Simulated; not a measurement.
# Ca2H4O4, PBE: a self-consistent calculation at fixed positions

Program: an electronic-structure code (development build), plane waves with its own PAW datasets. The cell is strained, with displaced atoms. It was generated, and needn't be a real material.

## Input

Lengths are in Å, energies in eV and positions fractional. Keys for the starting density, mixing and convergence are left out.

```yaml
crystal:
  lattice:
    - [5.210998, 3.102552, -0.053554]
    - [-1.644871, 2.942981, 0.006242]
    - [-0.040977, -0.01378, 4.898857]
  atoms:
    - { symbol: Ca, position: [0.97382, 0.995822, 0.003957] }
    - { symbol: Ca, position: [0.519781, 0.486106, 0.002968] }
    - { symbol: H, position: [0.169076, 0.499375, 0.423772] }
    - { symbol: H, position: [0.674087, 0.995126, 0.443371] }
    - { symbol: H, position: [0.325978, 0.012973, 0.579688] }
    - { symbol: H, position: [0.830173, 0.481628, 0.585024] }
    - { symbol: O, position: [0.177296, 0.492576, 0.23528] }
    - { symbol: O, position: [0.662042, 0.990741, 0.24493] }
    - { symbol: O, position: [0.330864, 0.025337, 0.771304] }
    - { symbol: O, position: [0.823633, 0.496465, 0.767987] }
kpoints:
  mp_grid: { grid: [3, 5, 4], shift: [0.0, 0.5, 0.5] }
magnetization:
  spin_polarized: false
scf:
  occupations: { method: fermi_dirac }
  lower_state_search: "off"
hamiltonian:
  pseudopotentials: { kind: paw }
  xc: pbe
basis:
  ecutwfc: 420
```

## Result

- Free energy: -5974.9311 eV per cell, -597.4931 eV per atom (its zero depends on the PAW datasets)
- Energy extrapolated to zero smearing: -5974.9311 eV per cell
- Valence electrons: 48
- k-points at the start of the run: 30
- Spin: not polarised

Electrons near each atom are the smooth valence density's integral over a sphere (radii in Å: Ca 1.40, H 0.66, O 0.95). The spheres may overlap, only waves up to 11 Å⁻¹ are summed, and the values aren't ionic charges.

| Atom | Electrons |
|---|---|
| Ca 1 | 8.75 |
| Ca 2 | 8.82 |
| H 3 | 1.18 |
| H 4 | 1.04 |
| H 5 | 1.13 |
| H 6 | 1.25 |
| O 7 | 5.89 |
| O 8 | 5.90 |
| O 9 | 5.88 |
| O 10 | 5.98 |

Long-wave Fourier components of the smooth valence density, as its integral over the cell times exp(-iG·r), in electrons:

| h k l | d, Å | Re | Im |
|---|---|---|---|
| 1 0 0 | 6.062 | -0.75 | 2.13 |
| 0 0 1 | 4.898 | 14.9 | -0.27 |
| 1 0 -1 | 3.843 | 0.39 | 1.42 |
| 1 0 1 | 3.778 | -0.36 | 1.70 |
| 0 1 0 | 3.370 | -0.07 | -1.30 |
| 2 0 0 | 3.031 | -0.27 | 0.28 |
| 1 1 0 | 2.980 | 0.65 | 0.85 |
| 1 -1 0 | 2.912 | 2.43 | -0.52 |
| 0 1 1 | 2.782 | 0.69 | -0.47 |
| 0 1 -1 | 2.771 | -1.08 | -0.26 |
| 2 0 -1 | 2.598 | 24.0 | 1.36 |
| 2 0 1 | 2.557 | -4.71 | 0.31 |
| 1 1 -1 | 2.552 | -4.69 | 0.49 |
| 1 1 1 | 2.540 | 24.0 | 0.14 |

This state isn't known to be the ground state.
